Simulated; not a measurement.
# PdNd, ωPBEh: a self-consistent calculation at fixed positions

Program: an electronic-structure code (development build), plane waves with its own PAW datasets. The cell is a known structure type with other elements put in, at an estimated volume. It was generated, and needn't be a real material.

## Input

Lengths are in Å, energies in eV and positions fractional. Keys for the starting density, mixing and convergence are left out.

```yaml
crystal:
  lattice:
    - [1.6495529, 2.85710624, 0.0]
    - [-1.6495529, 2.85710624, 0.0]
    - [0.0, 0.0, 4.94686977]
  atoms:
    - { symbol: Pd, position: [0.3333, 0.3334, 0.5], spin: 1.0 }
    - { symbol: Nd, position: [0.0, 0.0, 0.0], spin: -3.0 }
kpoints:
  mp_grid: { grid: [6, 6, 4], shift: [0, 0, 0] }
magnetization:
  spin_polarized: true
scf:
  occupations: { method: gaussian, width: 0.0699 }
hamiltonian:
  pseudopotentials: { kind: paw }
  xc: wpbeh
basis:
  ecutwfc: 420
```

## Result

- Free energy: -14301.9498 eV per cell, -7150.9749 eV per atom (its zero depends on the PAW datasets)
- Energy extrapolated to zero smearing: -14301.9478 eV per cell
- Valence electrons: 32
- k-points at the start of the run: 39
- Spin: collinear
- Total spin moment of the cell: about -4.2 μB

Electrons near each atom are the smooth valence density's integral over a sphere (radii in Å: Pd 1.40, Nd 1.40). The spheres may overlap, only waves up to 11 Å⁻¹ are summed, and the values aren't ionic charges. The spin moments are the program's own, from other spheres that don't overlap.

| Atom | Electrons | Spin moment, μB |
|---|---|---|
| Pd 1 | 17.19 | -0.14 |
| Nd 2 | 11.62 | -3.52 |

Long-wave Fourier components of the smooth valence density, as its integral over the cell times exp(-iG·r), in electrons:

| h k l | d, Å | Re | Im |
|---|---|---|---|
| 0 0 1 | 4.947 | -5.14 | 0.00 |
| 0 1 0 | 2.857 | 0.44 | -9.71 |
| 1 0 0 | 2.857 | 0.44 | -9.71 |
| 1 1 0 | 2.857 | 0.44 | 9.71 |
| 0 1 1 | 2.474 | 9.76 | 8.43 |
| 0 1 -1 | 2.474 | 9.76 | 8.43 |
| 1 0 1 | 2.474 | 9.75 | 8.43 |
| 1 0 -1 | 2.474 | 9.75 | 8.43 |
| 1 1 1 | 2.474 | 9.75 | -8.43 |
| 1 1 -1 | 2.474 | 9.75 | -8.43 |
| 0 0 2 | 2.473 | 14.7 | 0.00 |
| 0 1 2 | 1.870 | -0.70 | -5.76 |
| 0 1 -2 | 1.870 | -0.70 | -5.76 |
| 1 0 2 | 1.870 | -0.70 | -5.76 |

This state isn't known to be the ground state. A hybrid can settle in a wrong state on a partly filled d or f shell, so these values are doubtful.
